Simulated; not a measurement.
# S4Nb2Na2, r2SCAN with spin-orbit coupling: a self-consistent calculation at fixed positions

Program: an electronic-structure code (development build), plane waves with its own PAW datasets. The cell matches entry 1538424 of the Crystallography Open Database, at 0.975 times its volume per atom.

## Input

Lengths are in Å, energies in eV and positions fractional. Keys for the starting density, mixing and convergence are left out.

```yaml
crystal:
  lattice:
    - [1.66879, 2.890427, 0.0]
    - [-1.66879, 2.890427, 0.0]
    - [0.0, 0.0, 14.397401]
  atoms:
    - { symbol: S, position: [0.3333, 0.3334, 0.142] }
    - { symbol: S, position: [0.6666, 0.6667, 0.642] }
    - { symbol: S, position: [0.3333, 0.3334, 0.358] }
    - { symbol: S, position: [0.6667, 0.6667, 0.858] }
    - { symbol: Nb, position: [0.0, 0.0, 0.25], spin: 1, spin_axis: [0.0, 0.0, 1.0] }
    - { symbol: Nb, position: [0.0, 0.0, 0.75], spin: 1, spin_axis: [0.0, 0.0, 1.0] }
    - { symbol: Na, position: [0.0, 0.0, 0.0] }
    - { symbol: Na, position: [0.0, 0.0, 0.5] }
kpoints:
  mp_grid: { grid: [6, 6, 2], shift: [0.0, 0.0, 0.0] }
magnetization:
  noncollinear: true
  spin_orbit: true
scf:
  occupations: { method: fermi_dirac, width: 0.1339 }
hamiltonian:
  pseudopotentials: { kind: paw_fr }
  xc: r2scan
basis:
  ecutwfc: 500
```

## Result

- Free energy: -15727.0192 eV per cell, -1965.8774 eV per atom (its zero depends on the PAW datasets)
- Energy extrapolated to zero smearing: -15727.0149 eV per cell
- Valence electrons: 68
- k-points at the start of the run: 42
- Spin: spinor wavefunctions, with every site's spin moment under 0.01 μB

Electrons near each atom are the smooth valence density's integral over a sphere (radii in Å: S 1.32, Nb 1.40, Na 1.40). The spheres may overlap, only waves up to 11 Å⁻¹ are summed, and the values aren't ionic charges.

| Atom | Electrons |
|---|---|
| S 1 | 5.59 |
| S 2 | 5.59 |
| S 3 | 5.59 |
| S 4 | 5.59 |
| Nb 5 | 11.50 |
| Nb 6 | 11.50 |
| Na 7 | 8.36 |
| Na 8 | 8.36 |

Long-wave Fourier components of the smooth valence density, as its integral over the cell times exp(-iG·r), in electrons:

| h k l | d, Å | Re | Im |
|---|---|---|---|
| 0 0 2 | 7.199 | -10.6 | 0.00 |
| 0 0 4 | 3.599 | 17.7 | 0.00 |
| 0 1 0 | 2.890 | 21.1 | 0.00 |
| 1 0 0 | 2.890 | 21.1 | 0.00 |
| 1 1 0 | 2.890 | 21.1 | 0.00 |
| 0 1 1 | 2.834 | -6.42 | 0.00 |
| 0 1 -1 | 2.834 | 6.42 | 0.00 |
| 1 0 1 | 2.834 | -6.42 | 0.00 |
| 1 0 -1 | 2.834 | 6.43 | 0.00 |
| 1 1 1 | 2.834 | 6.42 | 0.00 |
| 1 1 -1 | 2.834 | -6.43 | 0.00 |
| 0 1 2 | 2.682 | 1.82 | 0.00 |
| 0 1 -2 | 2.682 | 1.82 | 0.00 |
| 1 0 2 | 2.682 | 1.82 | 0.00 |

This state isn't known to be the ground state.
